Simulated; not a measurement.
# S6Sb3Rb4, r2SCAN: a self-consistent calculation at fixed positions

Program: an electronic-structure code (development build), plane waves with its own PAW datasets. The system is an isolated atom, molecule or cluster in a periodic box.

## Input

Lengths are in Å, energies in eV and positions fractional. Keys for the starting density, mixing and convergence are left out.

```yaml
crystal:
  lattice:
    - [16.336992, 0.0, 0.0]
    - [0.0, 17.628085, 0.0]
    - [0.0, 0.0, 19.422865]
  atoms:
    - { symbol: S, position: [0.553282368, 0.518773747, 0.562958987] }
    - { symbol: Sb, position: [0.464126524, 0.513175742, 0.668148272] }
    - { symbol: S, position: [0.435878977, 0.63780353, 0.68738543] }
    - { symbol: Rb, position: [0.569914199, 0.70981896, 0.573226902] }
    - { symbol: Rb, position: [0.601238204, 0.360428262, 0.478547277] }
    - { symbol: Rb, position: [0.419426435, 0.532169564, 0.438925913] }
    - { symbol: Rb, position: [0.459034841, 0.449168548, 0.263366717] }
    - { symbol: S, position: [0.324257251, 0.509830368, 0.590680879] }
    - { symbol: Sb, position: [0.313113708, 0.639894618, 0.60406138] }
    - { symbol: S, position: [0.380624889, 0.697618258, 0.506639892] }
    - { symbol: Sb, position: [0.686886292, 0.534135332, 0.642176371] }
    - { symbol: S, position: [0.609434353, 0.523412158, 0.736633283] }
    - { symbol: S, position: [0.468213177, 0.29018104, 0.5937875] }
kpoints:
  mp_grid: { grid: [1, 1, 1], shift: [0.0, 0.0, 0.0] }
magnetization:
  spin_polarized: true
scf:
  occupations: { method: gaussian, width: 0.0164 }
hamiltonian:
  pseudopotentials: { kind: paw }
  xc: r2scan
basis:
  ecutwfc: 500
```

## Result

- Free energy: -38046.4761 eV per cell, -2926.6520 eV per atom (its zero depends on the PAW datasets)
- Energy extrapolated to zero smearing: -38046.4761 eV per cell
- Valence electrons: 117
- k-points at the start of the run: 1
- Spin: collinear
- Total spin moment of the cell: about 3.0 μB

Electrons near each atom are the smooth valence density's integral over a sphere (radii in Å: S 1.32, Sb 1.40, Rb 1.40). The spheres may overlap, only waves up to 11 Å⁻¹ are summed, and the values aren't ionic charges. The spin moments are the program's own, from other spheres that don't overlap.

| Atom | Electrons | Spin moment, μB |
|---|---|---|
| S 1 | 5.30 | 0.03 |
| Sb 2 | 13.06 | 0.00 |
| S 3 | 5.43 | 0.01 |
| Rb 4 | 7.45 | 0.01 |
| Rb 5 | 7.44 | 0.01 |
| Rb 6 | 7.46 | 0.02 |
| Rb 7 | 7.43 | 0.12 |
| S 8 | 5.36 | 0.00 |
| Sb 9 | 13.12 | 0.00 |
| S 10 | 5.27 | 0.01 |
| Sb 11 | 13.10 | 0.11 |
| S 12 | 5.37 | 0.14 |
| S 13 | 4.95 | 0.88 |

Long-wave Fourier components of the smooth valence density, as its integral over the cell times exp(-iG·r), in electrons:

| h k l | d, Å | Re | Im |
|---|---|---|---|
| 0 0 1 | 19.423 | -77.7 | 45.1 |
| 0 1 0 | 17.628 | -87.5 | 22.6 |
| 1 0 0 | 16.337 | -84.6 | -8.37 |
| 0 1 1 | 13.053 | 35.2 | -51.1 |
| 0 1 -1 | 13.053 | 72.9 | 17.1 |
| 1 0 1 | 12.502 | 52.1 | -20.0 |
| 1 0 -1 | 12.502 | 57.2 | 36.4 |
| 1 1 0 | 11.982 | 74.6 | -8.33 |
| 1 -1 0 | 11.982 | 50.3 | 14.7 |
| 1 1 1 | 10.198 | -31.1 | 27.7 |
| 1 1 -1 | 10.198 | -65.4 | -19.1 |
| 1 -1 1 | 10.198 | -32.2 | 4.03 |
| 1 -1 -1 | 10.198 | -19.5 | -30.2 |
| 0 0 2 | 9.711 | 8.76 | -56.5 |

This state isn't known to be the ground state.
